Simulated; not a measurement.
# Cd4Pb2P4, LDA: a self-consistent calculation at fixed positions

Program: an electronic-structure code (development build), plane waves with its own PAW datasets. The cell is a known structure type with other elements put in, at an estimated volume. It was generated, and needn't be a real material.

## Input

Lengths are in Å, energies in eV and positions fractional. Keys for the starting density, mixing and convergence are left out.

```yaml
crystal:
  lattice:
    - [3.37318, 0.0, 0.0]
    - [1.68659, -5.926046, 0.0]
    - [0.0, 0.0, -11.692522]
  atoms:
    - { symbol: Cd, position: [0.22403, 0.55194, 0.75] }
    - { symbol: Cd, position: [0.77597, 0.44806, 0.25] }
    - { symbol: Cd, position: [0.0, 0.0, 0.0] }
    - { symbol: Cd, position: [0.0, 0.0, 0.5] }
    - { symbol: Pb, position: [0.47665, 0.0467, 0.75] }
    - { symbol: Pb, position: [0.52335, 0.9533, 0.25] }
    - { symbol: P, position: [0.20138, 0.59724, 0.95605] }
    - { symbol: P, position: [0.79862, 0.40276, 0.45605] }
    - { symbol: P, position: [0.79862, 0.40276, 0.04395] }
    - { symbol: P, position: [0.20138, 0.59724, 0.54395] }
kpoints:
  mp_grid: { grid: [6, 3, 2], shift: [0.5, 0.5, 0.5] }
magnetization:
  spin_polarized: false
scf:
  occupations: { method: cold, width: 0.0465 }
  lower_state_search: "off"
hamiltonian:
  pseudopotentials: { kind: paw }
  xc: lda
basis:
  ecutwfc: 420
```

## Result

- Free energy: -58578.7798 eV per cell, -5857.8780 eV per atom (its zero depends on the PAW datasets)
- Energy extrapolated to zero smearing: -58578.7787 eV per cell
- Valence electrons: 128
- k-points at the start of the run: 9
- Spin: not polarised

Electrons near each atom are the smooth valence density's integral over a sphere (radii in Å: Cd 1.40, Pb 1.40, P 1.39). The spheres may overlap, only waves up to 11 Å⁻¹ are summed, and the values aren't ionic charges.

| Atom | Electrons |
|---|---|
| Cd 1 | 18.88 |
| Cd 2 | 18.88 |
| Cd 3 | 18.85 |
| Cd 4 | 18.85 |
| Pb 5 | 11.99 |
| Pb 6 | 11.99 |
| P 7 | 4.68 |
| P 8 | 4.68 |
| P 9 | 4.68 |
| P 10 | 4.68 |

Long-wave Fourier components of the smooth valence density, as its integral over the cell times exp(-iG·r), in electrons:

| h k l | d, Å | Re | Im |
|---|---|---|---|
| 0 1 0 | 5.926 | 11.6 | 0.00 |
| 0 0 2 | 5.846 | -10.3 | 0.00 |
| 0 1 1 | 5.286 | -6.90 | 0.00 |
| 0 1 -1 | 5.286 | 6.90 | 0.00 |
| 0 1 2 | 4.162 | 35.4 | 0.00 |
| 0 1 -2 | 4.162 | 35.4 | 0.00 |
| 0 1 3 | 3.256 | 0.96 | 0.00 |
| 0 1 -3 | 3.256 | -0.96 | 0.00 |
| 1 0 0 | 3.244 | 19.3 | 0.00 |
| 1 1 0 | 3.244 | 19.3 | 0.00 |
| 1 0 1 | 3.126 | 31.5 | 0.00 |
| 1 0 -1 | 3.126 | -31.5 | 0.00 |
| 1 1 1 | 3.126 | -31.5 | 0.00 |
| 1 1 -1 | 3.126 | 31.5 | 0.00 |

This state isn't known to be the ground state.
